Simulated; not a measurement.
# Re5S4PBr2, r2SCAN: a self-consistent calculation at fixed positions

Program: an electronic-structure code (development build), plane waves with its own PAW datasets. The cell is a slab in vacuum. It was generated, and needn't be a real material.

## Input

Lengths are in Å, energies in eV and positions fractional. Keys for the starting density, mixing and convergence are left out.

```yaml
crystal:
  lattice:
    - [6.07959, 0.0, 0.0]
    - [2.958872, -5.204553, 0.0]
    - [0.0, 0.0, 22.19511598]
  atoms:
    - { symbol: Re, position: [0.987335, 0.412137, 0.61608391] }
    - { symbol: Re, position: [0.363115, 0.65395, 0.38060057] }
    - { symbol: Re, position: [0.633645, 0.106753, 0.5249439] }
    - { symbol: Re, position: [0.440049, 0.645354, 0.52361371] }
    - { symbol: Re, position: [0.587617, 0.059941, 0.38082261] }
    - { symbol: S, position: [0.712394, 0.409509, 0.4420838] }
    - { symbol: S, position: [0.2871, 0.111803, 0.4574738] }
    - { symbol: P, position: [0.023415, 0.460208, 0.45274379] }
    - { symbol: S, position: [0.985623, 0.630479, 0.52717938] }
    - { symbol: S, position: [0.00827, 0.650445, 0.38233234] }
    - { symbol: Br, position: [0.318792, 0.980209, 0.61914998] }
    - { symbol: Br, position: [0.630988, 0.322507, 0.61939944] }
kpoints:
  mp_grid: { grid: [4, 4, 1], shift: [0.5, 0.5, 0.0] }
magnetization:
  spin_polarized: false
scf:
  occupations: { method: fermi_dirac }
hamiltonian:
  pseudopotentials: { kind: paw }
  xc: r2scan
basis:
  ecutwfc: 500
```

## Result

- Free energy: -64352.1157 eV per cell, -5362.6763 eV per atom (its zero depends on the PAW datasets)
- Energy extrapolated to zero smearing: -64351.8687 eV per cell
- Valence electrons: 118
- k-points at the start of the run: 8
- Spin: not polarised

Electrons near each atom are the smooth valence density's integral over a sphere (radii in Å: Re 1.40, S 1.32, P 1.39, Br 1.40). The spheres may overlap, only waves up to 11 Å⁻¹ are summed, and the values aren't ionic charges.

| Atom | Electrons |
|---|---|
| Re 1 | 13.57 |
| Re 2 | 13.56 |
| Re 3 | 13.37 |
| Re 4 | 13.36 |
| Re 5 | 13.26 |
| S 6 | 5.73 |
| S 7 | 5.77 |
| P 8 | 6.38 |
| S 9 | 5.80 |
| S 10 | 5.95 |
| Br 11 | 6.22 |
| Br 12 | 6.28 |

Long-wave Fourier components of the smooth valence density, as its integral over the cell times exp(-iG·r), in electrons:

| h k l | d, Å | Re | Im |
|---|---|---|---|
| 0 0 1 | 22.195 | -98.2 | -4.53 |
| 0 0 2 | 11.098 | 50.5 | 5.62 |
| 0 0 3 | 7.398 | -2.06 | -1.99 |
| 0 0 4 | 5.549 | -23.6 | -4.85 |
| 1 0 0 | 5.285 | -20.8 | 1.33 |
| 1 1 0 | 5.214 | -1.60 | 4.29 |
| 0 1 0 | 5.205 | -10.4 | -2.07 |
| 1 0 1 | 5.141 | 15.7 | 8.98 |
| 1 0 -1 | 5.141 | 21.1 | -13.0 |
| 1 1 1 | 5.076 | 12.3 | -8.08 |
| 1 1 -1 | 5.076 | -11.1 | 0.09 |
| 0 1 1 | 5.067 | 18.8 | -3.11 |
| 0 1 -1 | 5.067 | -1.65 | 6.22 |
| 1 0 2 | 4.772 | -8.37 | -11.2 |

This state isn't known to be the ground state.
